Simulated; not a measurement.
# As3PMn2, PBE: a self-consistent calculation at fixed positions

Program: an electronic-structure code (development build), plane waves with its own PAW datasets. The cell is a crystal's, with a point defect. It was generated, and needn't be a real material.

## Input

Lengths are in Å, energies in eV and positions fractional. Keys for the starting density, mixing and convergence are left out.

```yaml
crystal:
  lattice:
    - [3.610693, -0.009444, -0.001033]
    - [-0.009444, 3.654161, -0.028916]
    - [-0.002116, -0.059224, 7.487248]
  atoms:
    - { symbol: As, position: [0.061295, 0.496829, 0.30592], spin: 0.6 }
    - { symbol: As, position: [0.507692, 0.993696, 0.682948], spin: 0.6 }
    - { symbol: As, position: [0.005776, 0.024354, 0.999998], spin: 0.6 }
    - { symbol: P, position: [0.499848, 0.469636, 0.999173], spin: 0.6 }
    - { symbol: Mn, position: [0.004892, 0.501131, 0.744728], spin: -0.59 }
    - { symbol: Mn, position: [0.493001, 0.936086, 0.257707], spin: -0.59 }
kpoints:
  mp_grid: { grid: [5, 5, 3], shift: [0.0, 0.5, 0.5] }
magnetization:
  spin_polarized: true
scf:
  occupations: { method: fermi_dirac }
hamiltonian:
  pseudopotentials: { kind: paw }
  xc: pbe
total_charge: 2
basis:
  ecutwfc: 420
```

## Result

- Free energy: -23145.9931 eV per cell, -3857.6655 eV per atom (its zero depends on the PAW datasets)
- Valence electrons: 78
- Spin: collinear
- Total spin moment of the cell: about -6.2 μB

Electrons near each atom are the smooth valence density's integral over a sphere (radii in Å: As 1.40, P 1.39, Mn 1.40). The spheres may overlap, only waves up to 11 Å⁻¹ are summed, and the values aren't ionic charges. The spin moments are the program's own, from other spheres that don't overlap.

| Atom | Electrons | Spin moment, μB |
|---|---|---|
| As 1 | 13.86 | 0.11 |
| As 2 | 13.73 | 0.17 |
| As 3 | 14.09 | 0.03 |
| P 4 | 4.49 | 0.03 |
| Mn 5 | 14.15 | -3.31 |
| Mn 6 | 14.27 | -3.01 |

Long-wave Fourier components of the smooth valence density, as its integral over the cell times exp(-iG·r), in electrons:

| h k l | d, Å | Re | Im |
|---|---|---|---|
| 0 0 1 | 7.487 | 6.43 | -0.34 |
| 0 0 2 | 3.743 | -25.5 | -0.74 |
| 0 1 0 | 3.654 | 7.72 | 2.68 |
| 1 0 0 | 3.611 | 7.90 | -4.95 |
| 0 1 -1 | 3.304 | 3.97 | -0.97 |
| 0 1 1 | 3.263 | 11.2 | -3.59 |
| 1 0 -1 | 3.253 | 13.9 | -2.09 |
| 1 0 1 | 3.251 | 5.22 | 3.70 |
| 0 1 -2 | 2.636 | 9.46 | 5.79 |
| 1 0 -2 | 2.600 | 4.87 | -7.98 |
| 1 0 2 | 2.598 | 10.0 | 13.4 |
| 0 1 2 | 2.594 | 9.49 | -16.7 |
| 1 -1 0 | 2.575 | -25.0 | 8.60 |
| 1 1 0 | 2.562 | -24.8 | -1.93 |

This state isn't known to be the ground state.
